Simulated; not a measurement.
# GaS4, r2SCAN: a self-consistent calculation at fixed positions

Program: an electronic-structure code (development build), plane waves with its own PAW datasets. The system is an isolated atom, molecule or cluster in a periodic box.

## Input

Lengths are in Å, energies in eV and positions fractional. Keys for the starting density, mixing and convergence are left out.

```yaml
crystal:
  lattice:
    - [11.67672, 0.0, 0.0]
    - [0.0, 11.67672, 0.0]
    - [0.0, 0.0, 11.67672]
  atoms:
    - { symbol: Ga, position: [0.5, 0.5, 0.5] }
    - { symbol: S, position: [0.599619617, 0.599619617, 0.599619617] }
    - { symbol: S, position: [0.599619617, 0.400380383, 0.400380383] }
    - { symbol: S, position: [0.400380383, 0.599619617, 0.400380383] }
    - { symbol: S, position: [0.400380383, 0.400380383, 0.599619617] }
kpoints:
  mp_grid: { grid: [1, 1, 1], shift: [0.0, 0.0, 0.0] }
magnetization:
  spin_polarized: false
scf:
  occupations: { method: fermi_dirac }
  lower_state_search: "off"
hamiltonian:
  pseudopotentials: { kind: paw }
  xc: r2scan
total_charge: 1
basis:
  ecutwfc: 500
```

## Result

- Free energy: -7398.4827 eV per cell, -1479.6965 eV per atom (its zero depends on the PAW datasets)
- Energy extrapolated to zero smearing: -7398.1608 eV per cell
- Valence electrons: 36
- k-points at the start of the run: 1
- Spin: not polarised

Electrons near each atom are the smooth valence density's integral over a sphere (radii in Å: Ga 1.40, S 1.32). The spheres may overlap, only waves up to 11 Å⁻¹ are summed, and the values aren't ionic charges.

| Atom | Electrons |
|---|---|
| Ga 1 | 13.74 |
| S 2 | 5.06 |
| S 3 | 5.06 |
| S 4 | 5.06 |
| S 5 | 5.06 |

Long-wave Fourier components of the smooth valence density, as its integral over the cell times exp(-iG·r), in electrons:

| h k l | d, Å | Re | Im |
|---|---|---|---|
| 0 0 1 | 11.677 | -30.3 | 0.00 |
| 0 1 0 | 11.677 | -30.3 | 0.00 |
| 1 0 0 | 11.677 | -30.3 | 0.00 |
| 0 1 1 | 8.257 | 25.8 | 0.00 |
| 0 1 -1 | 8.257 | 25.8 | 0.00 |
| 1 0 1 | 8.257 | 25.8 | 0.00 |
| 1 0 -1 | 8.257 | 25.8 | 0.00 |
| 1 1 0 | 8.257 | 25.8 | 0.00 |
| 1 -1 0 | 8.257 | 25.8 | 0.00 |
| 1 1 1 | 6.742 | -22.3 | -3.89 |
| 1 1 -1 | 6.742 | -22.3 | 3.89 |
| 1 -1 1 | 6.742 | -22.3 | 3.89 |
| 1 -1 -1 | 6.742 | -22.3 | -3.89 |
| 0 0 2 | 5.838 | 17.5 | 0.00 |

This state isn't known to be the ground state.
